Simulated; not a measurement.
# O6CoSiSr2, PBE: a self-consistent calculation at fixed positions

Program: an electronic-structure code (development build), plane waves with its own PAW datasets. The cell is a known structure type with other elements put in, then strained and with its atoms displaced. It was generated, and needn't be a real material.

## Input

Lengths are in Å, energies in eV and positions fractional. Keys for the starting density, mixing and convergence are left out.

```yaml
crystal:
  lattice:
    - [-0.008385, 5.513808, 0.026426]
    - [5.511687, -0.008385, 0.022336]
    - [2.735688, 2.733826, -3.882265]
  atoms:
    - { symbol: O, position: [0.230262, 0.275592, 0.959238] }
    - { symbol: O, position: [0.266822, 0.749453, 0.015616] }
    - { symbol: O, position: [0.810745, 0.723015, 0.981925] }
    - { symbol: O, position: [0.680508, 0.23679, 0.036706] }
    - { symbol: Co, position: [0.960274, 0.996353, 0.03047] }
    - { symbol: Si, position: [0.525584, 0.511856, 0.967836] }
    - { symbol: Sr, position: [0.733986, 0.244535, 0.562452] }
    - { symbol: Sr, position: [0.223647, 0.65549, 0.564006] }
    - { symbol: O, position: [0.237484, 0.28379, 0.550401] }
    - { symbol: O, position: [0.683532, 0.754108, 0.573832] }
kpoints:
  mp_grid: { grid: [4, 4, 5], shift: [0.5, 0.5, 0.0] }
magnetization:
  spin_polarized: false
scf:
  occupations: { method: fermi_dirac }
  lower_state_search: "off"
hamiltonian:
  pseudopotentials: { kind: paw }
  xc: pbe
basis:
  ecutwfc: 420
```

## Result

- Free energy: -16258.2246 eV per cell, -1625.8225 eV per atom (its zero depends on the PAW datasets)
- Energy extrapolated to zero smearing: -16258.0986 eV per cell
- Valence electrons: 77
- k-points at the start of the run: 40
- Spin: not polarised

Electrons near each atom are the smooth valence density's integral over a sphere (radii in Å: O 0.95, Co 1.39, Si 1.40, Sr 1.40). The spheres may overlap, only waves up to 11 Å⁻¹ are summed, and the values aren't ionic charges.

| Atom | Electrons |
|---|---|
| O 1 | 5.68 |
| O 2 | 5.59 |
| O 3 | 5.64 |
| O 4 | 5.77 |
| Co 5 | 17.19 |
| Si 6 | 5.49 |
| Sr 7 | 8.08 |
| Sr 8 | 8.43 |
| O 9 | 5.65 |
| O 10 | 5.85 |

Long-wave Fourier components of the smooth valence density, as its integral over the cell times exp(-iG·r), in electrons:

| h k l | d, Å | Re | Im |
|---|---|---|---|
| 1 0 0 | 4.525 | 10.5 | 2.60 |
| 0 1 0 | 4.521 | 6.54 | -0.45 |
| 0 1 1 | 4.487 | 14.8 | -3.30 |
| 1 0 1 | 4.484 | 14.3 | 0.94 |
| 0 0 1 | 3.906 | 14.6 | 6.58 |
| 1 -1 0 | 3.904 | 12.3 | 6.29 |
| 1 1 1 | 3.892 | 13.3 | -2.28 |
| 1 1 0 | 2.775 | 10.7 | 8.14 |
| 1 -1 -1 | 2.763 | 13.1 | -4.30 |
| 1 -1 1 | 2.760 | 9.85 | -2.96 |
| 2 0 1 | 2.757 | 13.9 | 2.56 |
| 0 2 1 | 2.756 | 9.66 | -5.94 |
| 1 1 2 | 2.740 | 13.4 | -1.70 |
| 1 0 -1 | 2.364 | 9.73 | 4.64 |

This state isn't known to be the ground state.
